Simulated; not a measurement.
# SnGaCa, r2SCAN: a self-consistent calculation at fixed positions

Program: an electronic-structure code (development build), plane waves with its own PAW datasets. The cell is a crystal's, with a point defect. It was generated, and needn't be a real material.

## Input

Lengths are in Å, energies in eV and positions fractional. Keys for the starting density, mixing and convergence are left out.

```yaml
crystal:
  lattice:
    - [2.371527, 3.991207, -0.031345]
    - [-2.274171, 3.934999, 0.016018]
    - [-0.053657, -0.010025, 5.216231]
  atoms:
    - { symbol: Sn, position: [0.345032, 0.342918, 0.45392] }
    - { symbol: Ga, position: [0.696786, 0.726438, 0.598649] }
    - { symbol: Ca, position: [0.994982, 0.00364, 0.005163] }
kpoints:
  mp_grid: { grid: [5, 5, 4], shift: [0.0, 0.5, 0.0] }
magnetization:
  spin_polarized: false
scf:
  occupations: { method: fermi_dirac }
  lower_state_search: "off"
hamiltonian:
  pseudopotentials: { kind: paw }
  xc: r2scan
basis:
  ecutwfc: 500
```

## Result

- Free energy: -11651.5945 eV per cell, -3883.8648 eV per atom (its zero depends on the PAW datasets)
- Energy extrapolated to zero smearing: -11651.5732 eV per cell
- Valence electrons: 37
- k-points at the start of the run: 51
- Spin: not polarised

Electrons near each atom are the smooth valence density's integral over a sphere (radii in Å: Sn 1.40, Ga 1.40, Ca 1.40). The spheres may overlap, only waves up to 11 Å⁻¹ are summed, and the values aren't ionic charges.

| Atom | Electrons |
|---|---|
| Sn 1 | 12.27 |
| Ga 2 | 11.93 |
| Ca 3 | 8.27 |

Long-wave Fourier components of the smooth valence density, as the integral over the cell of the density times exp(-iG·r), in electrons:

| h k l | d, Å | Re | Im |
|---|---|---|---|
| 0 0 1 | 5.215 | -12.4 | 3.06 |
| 1 0 0 | 4.050 | -2.39 | 1.73 |
| 0 1 0 | 3.965 | -0.41 | 1.78 |
| 1 1 0 | 3.962 | -6.30 | 4.53 |
| 1 0 -1 | 3.229 | 20.3 | 0.40 |
| 0 1 1 | 3.180 | 3.96 | -0.44 |
| 1 0 1 | 3.169 | 5.65 | -0.81 |
| 1 1 -1 | 3.160 | 10.8 | 0.11 |
| 1 1 1 | 3.150 | 20.3 | -8.02 |
| 0 1 -1 | 3.133 | 18.6 | -1.19 |
| 0 0 2 | 2.608 | 13.5 | -4.30 |
| 1 -1 0 | 2.322 | 18.1 | 1.59 |
| 2 1 0 | 2.320 | 16.1 | -6.38 |
| 1 2 0 | 2.272 | 14.7 | -7.36 |

This state isn't known to be the ground state.
